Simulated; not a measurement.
# N4BMg3, PBE: a self-consistent calculation at fixed positions

Program: an electronic-structure code (development build), plane waves with its own PAW datasets. The system is an isolated atom, molecule or cluster in a periodic box.

## Input

Lengths are in Å, energies in eV and positions fractional. Keys for the starting density, mixing and convergence are left out.

```yaml
crystal:
  lattice:
    - [11.049725, 0.0, 0.0]
    - [0.0, 10.000732, 0.0]
    - [0.0, 0.0, 12.513354]
  atoms:
    - { symbol: "N", position: [0.581650821, 0.551673654, 0.510550395] }
    - { symbol: B, position: [0.625259414, 0.522770392, 0.609493126] }
    - { symbol: "N", position: [0.662514598, 0.504032098, 0.701988723] }
    - { symbol: Mg, position: [0.399409788, 0.594429743, 0.540220235] }
    - { symbol: Mg, position: [0.599896626, 0.372884791, 0.436618872] }
    - { symbol: "N", position: [0.528631896, 0.402240571, 0.298011277] }
    - { symbol: Mg, position: [0.487032415, 0.585797608, 0.330284489] }
    - { symbol: "N", position: [0.337485402, 0.627115209, 0.406473371] }
kpoints:
  mp_grid: { grid: [1, 1, 1], shift: [0.0, 0.0, 0.0] }
magnetization:
  spin_polarized: false
scf:
  occupations: { method: gaussian, width: 0.1165 }
  lower_state_search: "off"
hamiltonian:
  pseudopotentials: { kind: paw }
  xc: pbe
basis:
  ecutwfc: 420
```

## Result

- Free energy: -7452.9668 eV per cell, -931.6208 eV per atom (its zero depends on the PAW datasets)
- Energy extrapolated to zero smearing: -7452.8740 eV per cell
- Valence electrons: 53
- k-points at the start of the run: 1
- Spin: not polarised

Electrons near each atom are the smooth valence density's integral over a sphere (radii in Å: N 1.02, B 1.15, Mg 1.40). The spheres may overlap, only waves up to 11 Å⁻¹ are summed, and the values aren't ionic charges.

| Atom | Electrons |
|---|---|
| N 1 | 5.06 |
| B 2 | 4.70 |
| N 3 | 4.92 |
| Mg 4 | 9.36 |
| Mg 5 | 9.27 |
| N 6 | 4.55 |
| Mg 7 | 9.41 |
| N 8 | 4.59 |

Long-wave Fourier components of the smooth valence density, as its integral over the cell times exp(-iG·r), in electrons:

| h k l | d, Å | Re | Im |
|---|---|---|---|
| 0 0 1 | 12.513 | -36.8 | -10.5 |
| 1 0 0 | 11.050 | -41.1 | 4.54 |
| 0 1 0 | 10.001 | -42.5 | 6.12 |
| 1 0 1 | 8.283 | 23.8 | 10.3 |
| 1 0 -1 | 8.283 | 32.9 | -12.3 |
| 0 1 1 | 7.812 | 28.1 | 1.18 |
| 0 1 -1 | 7.812 | 30.0 | -12.1 |
| 1 1 0 | 7.415 | 42.5 | -8.82 |
| 1 -1 0 | 7.415 | 23.6 | -0.82 |
| 1 1 1 | 6.379 | -25.0 | -6.59 |
| 1 1 -1 | 6.379 | -35.9 | 16.7 |
| 1 -1 1 | 6.379 | -11.4 | -6.79 |
| 1 -1 -1 | 6.379 | -17.9 | 2.28 |
| 0 0 2 | 6.257 | 8.12 | 11.4 |

This state isn't known to be the ground state.
